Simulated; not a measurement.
# Tm6Si6Al3, r2SCAN: a self-consistent calculation at fixed positions

Program: an electronic-structure code (development build), plane waves with its own PAW datasets. The cell is a slab in vacuum. It was generated, and needn't be a real material.

## Input

Lengths are in Å, energies in eV and positions fractional. Keys for the starting density, mixing and convergence are left out.

```yaml
crystal:
  lattice:
    - [5.537949, 0.0, 0.0]
    - [0.934682, 5.574427, 0.0]
    - [0.0, 0.0, 26.36763444]
  atoms:
    - { symbol: Tm, position: [0.831278, 0.586915, 0.35694141] }
    - { symbol: Tm, position: [0.164619, 0.267196, 0.48365064] }
    - { symbol: Tm, position: [0.486524, 0.968608, 0.61162741] }
    - { symbol: Tm, position: [0.419938, 0.164856, 0.35836365] }
    - { symbol: Tm, position: [0.724474, 0.835018, 0.48802715] }
    - { symbol: Tm, position: [0.084089, 0.528385, 0.6159198] }
    - { symbol: Si, position: [0.925071, 0.067282, 0.39207826] }
    - { symbol: Si, position: [0.255364, 0.771839, 0.52358889] }
    - { symbol: Si, position: [0.584789, 0.434672, 0.65201336] }
    - { symbol: Si, position: [0.330672, 0.665657, 0.32236491] }
    - { symbol: Si, position: [0.651526, 0.365057, 0.45212322] }
    - { symbol: Si, position: [0.964801, 0.054527, 0.57720917] }
    - { symbol: Al, position: [0.289432, 0.712786, 0.41973818] }
    - { symbol: Al, position: [0.613145, 0.374954, 0.54814697] }
    - { symbol: Al, position: [0.953542, 0.078054, 0.67763509] }
kpoints:
  mp_grid: { grid: [4, 3, 1], shift: [0.0, 0.5, 0.0] }
magnetization:
  spin_polarized: false
scf:
  occupations: { method: fermi_dirac }
  lower_state_search: standard
hamiltonian:
  pseudopotentials: { kind: paw }
  xc: r2scan
efield:
  axis: 3
  dipole_correction: true
basis:
  ecutwfc: 500
```

## Result

- Free energy: -82991.3139 eV per cell, -5532.7543 eV per atom (its zero depends on the PAW datasets)
- Energy extrapolated to zero smearing: -82990.3378 eV per cell
- Valence electrons: 171
- k-points at the start of the run: 7
- Spin: not polarised

Electrons near each atom are the smooth valence density's integral over a sphere (radii in Å: Tm 1.40, Si 1.40, Al 1.40). The spheres may overlap, only waves up to 11 Å⁻¹ are summed, and the values aren't ionic charges.

| Atom | Electrons |
|---|---|
| Tm 1 | 20.83 |
| Tm 2 | 20.89 |
| Tm 3 | 20.87 |
| Tm 4 | 20.83 |
| Tm 5 | 20.89 |
| Tm 6 | 20.83 |
| Si 7 | 3.29 |
| Si 8 | 3.38 |
| Si 9 | 3.12 |
| Si 10 | 3.14 |
| Si 11 | 3.41 |
| Si 12 | 3.44 |
| Al 13 | 2.05 |
| Al 14 | 2.12 |
| Al 15 | 1.81 |

Long-wave Fourier components of the smooth valence density, as its integral over the cell times exp(-iG·r), in electrons:

| h k l | d, Å | Re | Im |
|---|---|---|---|
| 0 0 1 | 26.368 | -134 | -9.18 |
| 0 0 2 | 13.184 | 48.8 | 6.96 |
| 0 0 3 | 8.789 | 23.9 | 5.46 |
| 0 0 4 | 6.592 | -42.9 | -14.2 |
| 0 1 0 | 5.574 | 0.63 | -2.44 |
| 1 0 0 | 5.462 | -3.85 | -1.25 |
| 0 1 1 | 5.454 | -10.9 | 7.08 |
| 0 1 -1 | 5.454 | 2.98 | -3.13 |
| 1 0 1 | 5.348 | 10.7 | 5.43 |
| 1 0 -1 | 5.348 | -9.55 | -3.55 |
| 0 0 5 | 5.274 | 10.2 | 5.25 |
| 0 1 2 | 5.134 | 22.7 | -6.51 |
| 0 1 -2 | 5.134 | -0.94 | 4.85 |
| 1 0 2 | 5.046 | -8.79 | -3.82 |

This state isn't known to be the ground state.
